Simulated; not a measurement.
# Ba3Cd2Sb4Hg, PBE: a self-consistent calculation at fixed positions

Program: an electronic-structure code (development build), plane waves with its own PAW datasets. The cell is a crystal's, with a point defect. It was generated, and needn't be a real material.

## Input

Lengths are in Å, energies in eV and positions fractional. Keys for the starting density, mixing and convergence are left out.

```yaml
crystal:
  lattice:
    - [0.013195, 5.18249, 0.148992]
    - [9.499493, -2.56707, -0.127198]
    - [3.13871, -0.209863, -7.339186]
  atoms:
    - { symbol: Ba, position: [0.151592, 0.282938, 0.408844] }
    - { symbol: Ba, position: [0.846127, 0.705822, 0.569624] }
    - { symbol: Ba, position: [0.008004, 0.985142, 0.989782] }
    - { symbol: Cd, position: [0.360128, 0.678629, 0.966685] }
    - { symbol: Cd, position: [0.695169, 0.349957, 0.034925] }
    - { symbol: Sb, position: [0.241941, 0.402518, 0.833795] }
    - { symbol: Sb, position: [0.759852, 0.587228, 0.211028] }
    - { symbol: Sb, position: [0.527996, 0.989649, 0.688844] }
    - { symbol: Sb, position: [0.446996, 0.012427, 0.291872] }
    - { symbol: Hg, position: [0.606513, 0.257947, 0.707683] }
kpoints:
  mp_grid: { grid: [4, 2, 3], shift: [0.0, 0.5, 0.0] }
magnetization:
  spin_polarized: false
scf:
  occupations: { method: fermi_dirac }
  lower_state_search: "off"
hamiltonian:
  pseudopotentials: { kind: paw }
  xc: pbe
basis:
  ecutwfc: 420
```

## Result

- Free energy: -74114.5089 eV per cell, -7411.4509 eV per atom (its zero depends on the PAW datasets)
- Energy extrapolated to zero smearing: -74114.4461 eV per cell
- Valence electrons: 150
- k-points at the start of the run: 12
- Spin: not polarised

Electrons near each atom are the smooth valence density's integral over a sphere (radii in Å: Ba 1.40, Cd 1.40, Sb 1.40, Hg 1.40). The spheres may overlap, only waves up to 11 Å⁻¹ are summed, and the values aren't ionic charges.

| Atom | Electrons |
|---|---|
| Ba 1 | 7.34 |
| Ba 2 | 7.32 |
| Ba 3 | 7.38 |
| Cd 4 | 18.67 |
| Cd 5 | 18.69 |
| Sb 6 | 13.08 |
| Sb 7 | 13.10 |
| Sb 8 | 13.17 |
| Sb 9 | 13.06 |
| Hg 10 | 18.67 |

Long-wave Fourier components of the smooth valence density, as its integral over the cell times exp(-iG·r), in electrons:

| h k l | d, Å | Re | Im |
|---|---|---|---|
| 0 1 0 | 8.717 | -11.4 | -17.3 |
| 0 0 1 | 7.312 | 26.9 | 15.0 |
| 0 1 1 | 7.190 | -8.67 | 5.99 |
| 1 0 0 | 5.000 | -38.0 | 11.1 |
| 1 -1 0 | 4.924 | -22.4 | -15.7 |
| 0 1 -1 | 4.747 | -36.9 | 3.02 |
| 0 2 1 | 4.647 | -15.8 | -10.4 |
| 1 -1 -1 | 4.446 | 11.9 | 15.6 |
| 0 2 0 | 4.359 | -3.53 | 4.98 |
| 1 0 1 | 4.243 | 2.79 | -16.1 |
| 1 0 -1 | 4.020 | -12.1 | 9.52 |
| 0 1 2 | 3.986 | -16.4 | 11.1 |
| 1 1 0 | 3.920 | 1.81 | 1.03 |
| 1 -2 -1 | 3.904 | 27.4 | -12.6 |

This state isn't known to be the ground state.
